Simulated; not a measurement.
# B2Ru3La, PBE0: a self-consistent calculation at fixed positions

Program: an electronic-structure code (development build), plane waves with its own PAW datasets. The cell matches entry 1510741 of the Crystallography Open Database, at 0.999 times its volume per atom.

## Input

Lengths are in Å, energies in eV and positions fractional. Keys for the starting density, mixing and convergence are left out.

```yaml
crystal:
  lattice:
    - [5.60356887, 0.0, 0.0]
    - [-2.80178443, 4.8528306, 0.0]
    - [0.0, 0.0, 3.00523247]
  atoms:
    - { symbol: B, position: [0.3333, 0.6667, 0.0] }
    - { symbol: B, position: [0.6666, 0.3333, 0.0] }
    - { symbol: Ru, position: [0.5, 0.0, 0.5], spin: 2.0 }
    - { symbol: Ru, position: [0.5, 0.5, 0.5], spin: 2.0 }
    - { symbol: Ru, position: [0.0, 0.5, 0.5], spin: 2.0 }
    - { symbol: La, position: [0.0, 0.0, 0.0] }
kpoints:
  mp_grid: { grid: [2, 2, 4], shift: [0, 0, 0] }
magnetization:
  spin_polarized: true
scf:
  occupations: { method: fermi_dirac }
hamiltonian:
  pseudopotentials: { kind: paw }
  xc: pbe0
basis:
  ecutwfc: 420
```

## Result

The hybrid ran on the mesh above. Its free energy and density were then corrected to a 4×4×6 mesh, by adding the change that a PBE run showed between the two meshes.

- Free energy: -24208.0923 eV per cell, -4034.6821 eV per atom (its zero depends on the PAW datasets)
- Valence electrons: 65
- k-points at the start of the run: 9
- Spin: collinear, with every site's spin moment under 0.01 μB

Electrons near each atom are the smooth valence density's integral over a sphere (radii in Å: B 1.15, Ru 1.40, La 1.40). The spheres may overlap, only waves up to 11 Å⁻¹ are summed, and the values aren't ionic charges.

| Atom | Electrons |
|---|---|
| B 1 | 3.09 |
| B 2 | 3.09 |
| Ru 3 | 15.50 |
| Ru 4 | 15.50 |
| Ru 5 | 15.50 |
| La 6 | 8.34 |

Long-wave Fourier components of the smooth valence density, as the integral over the cell of the density times exp(-iG·r), in electrons:

| h k l | d, Å | Re | Im |
|---|---|---|---|
| 1 -1 0 | 4.853 | -8.10 | 0.00 |
| 1 0 0 | 4.853 | -8.10 | 0.00 |
| 0 1 0 | 4.853 | -8.10 | 0.00 |
| 0 0 1 | 3.005 | -22.3 | 0.00 |
| 2 -1 0 | 2.802 | -3.35 | 0.00 |
| 1 -2 0 | 2.802 | -3.35 | 0.00 |
| 1 1 0 | 2.802 | -3.35 | 0.00 |
| 1 0 1 | 2.555 | 10.0 | 0.00 |
| 1 0 -1 | 2.555 | 10.0 | 0.00 |
| 1 -1 1 | 2.555 | 10.0 | 0.00 |
| 1 -1 -1 | 2.555 | 10.0 | 0.00 |
| 0 1 1 | 2.555 | 10.0 | 0.00 |
| 0 1 -1 | 2.555 | 10.0 | 0.00 |
| 2 -2 0 | 2.426 | 24.5 | 0.00 |

This state isn't known to be the ground state.
